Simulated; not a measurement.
# Cl6Rb2V, a composed functional: a self-consistent calculation at fixed positions

Program: an electronic-structure code (development build), plane waves with its own PAW datasets. The cell is a known structure type with other elements put in, at an estimated volume. It was generated, and needn't be a real material.

## Input

Lengths are in Å, energies in eV and positions fractional. Keys for the starting density, mixing and convergence are left out.

```yaml
crystal:
  lattice:
    - [0.0, 4.93287899, 4.93287899]
    - [4.93287899, 0.0, 4.93287899]
    - [4.93287899, 4.93287899, 0.0]
  atoms:
    - { symbol: Cl, position: [0.805, 0.195, 0.195] }
    - { symbol: Cl, position: [0.195, 0.805, 0.195] }
    - { symbol: Cl, position: [0.195, 0.805, 0.805] }
    - { symbol: Cl, position: [0.805, 0.195, 0.805] }
    - { symbol: Cl, position: [0.195, 0.195, 0.805] }
    - { symbol: Cl, position: [0.805, 0.805, 0.195] }
    - { symbol: Rb, position: [0.25, 0.25, 0.25] }
    - { symbol: Rb, position: [0.75, 0.75, 0.75] }
    - { symbol: V, position: [0.0, 0.0, 0.0] }
kpoints:
  mp_grid: { grid: [3, 3, 3], shift: [0.0, 0.0, 0.0] }
magnetization:
  spin_polarized: false
scf:
  occupations: { method: fermi_dirac, width: 0.0146 }
  lower_state_search: "off"
hamiltonian:
  pseudopotentials: { kind: paw }
  xc: { exchange: { b88: 0.53, pbe: 0.47 }, correlation: pbe }
basis:
  ecutwfc: 420
```

## Result

- Free energy: -15955.8364 eV per cell, -1772.8707 eV per atom (its zero depends on the PAW datasets)
- Energy extrapolated to zero smearing: -15955.8288 eV per cell
- Valence electrons: 73
- k-points at the start of the run: 4
- Spin: not polarised

Electrons near each atom are the smooth valence density's integral over a sphere (radii in Å: Cl 1.28, Rb 1.40, V 1.40). The spheres may overlap, only waves up to 11 Å⁻¹ are summed, and the values aren't ionic charges.

| Atom | Electrons |
|---|---|
| Cl 1 | 6.63 |
| Cl 2 | 6.63 |
| Cl 3 | 6.63 |
| Cl 4 | 6.63 |
| Cl 5 | 6.63 |
| Cl 6 | 6.63 |
| Rb 7 | 7.44 |
| Rb 8 | 7.44 |
| V 9 | 15.91 |

Long-wave Fourier components of the smooth valence density, as its integral over the cell times exp(-iG·r), in electrons:

| h k l | d, Å | Re | Im |
|---|---|---|---|
| 0 0 1 | 5.696 | 23.0 | 0.00 |
| 0 1 0 | 5.696 | 23.0 | 0.00 |
| 1 0 0 | 5.696 | 23.0 | 0.00 |
| 1 1 1 | 5.696 | 23.0 | 0.00 |
| 0 1 1 | 4.933 | 11.4 | 0.00 |
| 1 0 1 | 4.933 | 11.4 | 0.00 |
| 1 1 0 | 4.933 | 11.4 | 0.00 |
| 0 1 -1 | 3.488 | 14.4 | 0.00 |
| 1 0 -1 | 3.488 | 14.4 | 0.00 |
| 1 1 2 | 3.488 | 14.4 | 0.00 |
| 1 2 1 | 3.488 | 14.4 | 0.00 |
| 1 -1 0 | 3.488 | 14.4 | 0.00 |
| 2 1 1 | 3.488 | 14.4 | 0.00 |
| 0 1 2 | 2.975 | 7.01 | 0.00 |

This state isn't known to be the ground state.
